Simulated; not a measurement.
# Te6Rb2Hf2Ag2, PBE: a self-consistent calculation at fixed positions

Program: an electronic-structure code (development build), plane waves with its own PAW datasets. The cell is strained, with displaced atoms. It was generated, and needn't be a real material.

## Input

Lengths are in Å, energies in eV and positions fractional. Keys for the starting density, mixing and convergence are left out.

```yaml
crystal:
  lattice:
    - [9.180782, 0.171874, -0.042621]
    - [0.080552, 4.214317, 0.005331]
    - [-4.109622, -0.06325, 10.24087]
  atoms:
    - { symbol: Te, position: [0.100025, 0.741632, 0.869734] }
    - { symbol: Te, position: [0.908644, 0.231959, 0.131942] }
    - { symbol: Rb, position: [0.739851, 0.265348, 0.716605] }
    - { symbol: Rb, position: [0.256562, 0.74563, 0.27971] }
    - { symbol: Te, position: [0.445095, 0.249038, 0.119227] }
    - { symbol: Te, position: [0.548232, 0.742175, 0.884159] }
    - { symbol: Hf, position: [0.68333, 0.743413, 0.160868] }
    - { symbol: Hf, position: [0.315509, 0.252144, 0.83093] }
    - { symbol: Te, position: [0.741321, 0.751756, 0.441067] }
    - { symbol: Te, position: [0.262515, 0.25487, 0.557531] }
    - { symbol: Ag, position: [0.063616, 0.762405, 0.594035] }
    - { symbol: Ag, position: [0.928408, 0.254001, 0.399848] }
kpoints:
  mp_grid: { grid: [2, 4, 2], shift: [0.5, 0.0, 0.0] }
magnetization:
  spin_polarized: false
scf:
  occupations: { method: fermi_dirac }
  lower_state_search: "off"
hamiltonian:
  pseudopotentials: { kind: paw }
  xc: pbe
basis:
  ecutwfc: 420
```

## Result

- Free energy: -95047.0701 eV per cell, -7920.5892 eV per atom (its zero depends on the PAW datasets)
- Energy extrapolated to zero smearing: -95047.0504 eV per cell
- Valence electrons: 204
- k-points at the start of the run: 8
- Spin: not polarised

Electrons near each atom are the smooth valence density's integral over a sphere (radii in Å: Te 1.40, Rb 1.40, Hf 1.40, Ag 1.40). The spheres may overlap, only waves up to 11 Å⁻¹ are summed, and the values aren't ionic charges.

| Atom | Electrons |
|---|---|
| Te 1 | 14.13 |
| Te 2 | 14.13 |
| Rb 3 | 7.45 |
| Rb 4 | 7.46 |
| Te 5 | 14.23 |
| Te 6 | 14.27 |
| Hf 7 | 23.73 |
| Hf 8 | 23.76 |
| Te 9 | 14.17 |
| Te 10 | 14.16 |
| Ag 11 | 18.03 |
| Ag 12 | 18.04 |

Long-wave Fourier components of the smooth valence density, as its integral over the cell times exp(-iG·r), in electrons:

| h k l | d, Å | Re | Im |
|---|---|---|---|
| 0 0 1 | 10.222 | 6.90 | -0.44 |
| 1 0 0 | 8.500 | 6.59 | -0.51 |
| 1 0 -1 | 8.236 | -86.6 | 0.44 |
| 1 0 1 | 5.583 | 8.91 | -1.47 |
| 1 0 -2 | 5.362 | -2.69 | 1.24 |
| 0 0 2 | 5.111 | -2.18 | -0.81 |
| 2 0 -1 | 4.584 | 0.96 | -1.07 |
| 2 0 0 | 4.250 | -15.3 | 1.47 |
| 0 1 0 | 4.212 | -1.07 | 0.01 |
| 2 0 -2 | 4.118 | 23.9 | -0.56 |
| 0 1 1 | 3.898 | 3.34 | -0.03 |
| 0 1 -1 | 3.891 | -4.91 | 2.06 |
| 1 1 0 | 3.829 | -28.2 | -0.05 |
| 1 1 -1 | 3.801 | 23.2 | -0.68 |

This state isn't known to be the ground state.
